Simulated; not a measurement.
# Ca2Se2, ωPBEh: a self-consistent calculation at fixed positions

Program: an electronic-structure code (development build), plane waves with its own PAW datasets. The cell is strained, with displaced atoms. It was generated, and needn't be a real material.

## Input

Lengths are in Å, energies in eV and positions fractional. Keys for the starting density, mixing and convergence are left out.

```yaml
crystal:
  lattice:
    - [-3.003049, -0.009424, 2.980107]
    - [3.003182, -0.042967, 2.980239]
    - [-0.033543, 5.938459, -0.052392]
  atoms:
    - { symbol: Ca, position: [0.038809, 0.9868, 0.030146] }
    - { symbol: Ca, position: [0.576393, 0.526848, 0.514163] }
    - { symbol: Se, position: [0.049235, 0.04346, 0.49626] }
    - { symbol: Se, position: [0.513413, 0.473588, 0.010354] }
kpoints:
  mp_grid: { grid: [3, 3, 2], shift: [0, 0, 0] }
magnetization:
  spin_polarized: false
scf:
  occupations: { method: fermi_dirac }
hamiltonian:
  pseudopotentials: { kind: paw }
  xc: wpbeh
basis:
  ecutwfc: 420
```

## Result

The hybrid ran on the mesh above. Its free energy and density were then corrected to a 4×4×3 mesh, by adding the change that a PBE run showed between the two meshes.

- Free energy: -14585.9213 eV per cell, -3646.4803 eV per atom (its zero depends on the PAW datasets)
- Valence electrons: 52
- k-points at the start of the run: 10
- Spin: not polarised

Electrons near each atom are the smooth valence density's integral over a sphere (radii in Å: Ca 1.40, Se 1.40). The spheres may overlap, only waves up to 11 Å⁻¹ are summed, and the values aren't ionic charges.

| Atom | Electrons |
|---|---|
| Ca 1 | 8.40 |
| Ca 2 | 8.38 |
| Se 3 | 15.17 |
| Se 4 | 15.15 |

Long-wave Fourier components of the smooth valence density, as its integral over the cell times exp(-iG·r), in electrons:

| h k l | d, Å | Re | Im |
|---|---|---|---|
| 0 0 1 | 5.938 | -0.14 | -2.11 |
| 1 0 0 | 4.231 | 0.02 | -1.35 |
| 0 1 0 | 4.230 | -0.23 | -3.97 |
| 0 1 -1 | 3.479 | -10.9 | 1.96 |
| 1 0 -1 | 3.453 | -11.3 | 1.42 |
| 1 0 1 | 3.438 | -12.4 | -0.84 |
| 0 1 1 | 3.413 | -11.2 | -0.50 |
| 1 -1 0 | 3.003 | 32.2 | -6.61 |
| 1 1 0 | 2.980 | 29.9 | -9.35 |
| 0 0 2 | 2.969 | 32.2 | -3.91 |
| 1 -1 1 | 2.692 | -0.76 | -3.55 |
| 1 1 -1 | 2.682 | 2.45 | 10.1 |
| 1 -1 -1 | 2.668 | -0.08 | -0.81 |
| 1 1 1 | 2.645 | 2.50 | 7.07 |

This state isn't known to be the ground state.
